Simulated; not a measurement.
# Ho2B4C4, PBE: a self-consistent calculation at fixed positions

Program: an electronic-structure code (development build), plane waves with its own PAW datasets. The cell is disordered. It was generated, and needn't be a real material.

## Input

Lengths are in Å, energies in eV and positions fractional. Keys for the starting density, mixing and convergence are left out.

```yaml
crystal:
  lattice:
    - [3.900245, 0.026145, 0.807562]
    - [-0.336193, 5.303901, 0.023035]
    - [0.150773, -0.171276, 4.920095]
  atoms:
    - { symbol: Ho, position: [0.720339, 0.004678, 0.627665] }
    - { symbol: Ho, position: [0.717019, 0.514199, 0.962199] }
    - { symbol: B, position: [0.15515, 0.152596, 0.901916] }
    - { symbol: B, position: [0.964753, 0.375005, 0.344451] }
    - { symbol: B, position: [0.5967, 0.562448, 0.494826] }
    - { symbol: B, position: [0.200606, 0.726559, 0.62426] }
    - { symbol: C, position: [0.381144, 0.298957, 0.371789] }
    - { symbol: C, position: [0.220242, 0.772435, 0.015242] }
    - { symbol: C, position: [0.419198, 0.826164, 0.2871] }
    - { symbol: C, position: [0.799626, 0.987117, 0.117669] }
kpoints:
  mp_grid: { grid: [5, 4, 4], shift: [0.5, 0.5, 0.0] }
magnetization:
  spin_polarized: false
scf:
  occupations: { method: fermi_dirac }
  lower_state_search: "off"
hamiltonian:
  pseudopotentials: { kind: paw }
  xc: pbe
basis:
  ecutwfc: 420
```

## Result

- Free energy: -24249.6050 eV per cell, -2424.9605 eV per atom (its zero depends on the PAW datasets)
- Energy extrapolated to zero smearing: -24249.1033 eV per cell
- Valence electrons: 70
- k-points at the start of the run: 40
- Spin: not polarised

Electrons near each atom are the smooth valence density's integral over a sphere (radii in Å: Ho 1.40, B 1.15, C 1.06). The spheres may overlap, only waves up to 11 Å⁻¹ are summed, and the values aren't ionic charges.

| Atom | Electrons |
|---|---|
| Ho 1 | 19.41 |
| Ho 2 | 19.39 |
| B 3 | 2.63 |
| B 4 | 2.78 |
| B 5 | 3.14 |
| B 6 | 2.92 |
| C 7 | 3.60 |
| C 8 | 3.64 |
| C 9 | 3.82 |
| C 10 | 3.67 |

Long-wave Fourier components of the smooth valence density, as its integral over the cell times exp(-iG·r), in electrons:

| h k l | d, Å | Re | Im |
|---|---|---|---|
| 0 1 0 | 5.306 | 1.54 | 4.04 |
| 0 0 1 | 4.790 | 4.16 | 9.56 |
| 1 0 0 | 3.870 | -7.49 | 25.8 |
| 0 1 -1 | 3.592 | -18.9 | -2.99 |
| 0 1 1 | 3.520 | -19.8 | 9.67 |
| 1 0 1 | 3.421 | -9.98 | 3.55 |
| 1 -1 0 | 3.201 | 0.15 | 1.99 |
| 1 1 0 | 3.057 | 2.00 | -0.83 |
| 1 -1 1 | 2.953 | 0.60 | -20.6 |
| 1 1 1 | 2.803 | -1.51 | -20.2 |
| 1 0 -1 | 2.719 | 13.1 | 3.49 |
| 0 2 0 | 2.653 | 21.4 | -0.55 |
| 1 -1 -1 | 2.442 | 7.68 | -17.0 |
| 1 1 -1 | 2.398 | 9.24 | -17.4 |

This state isn't known to be the ground state.
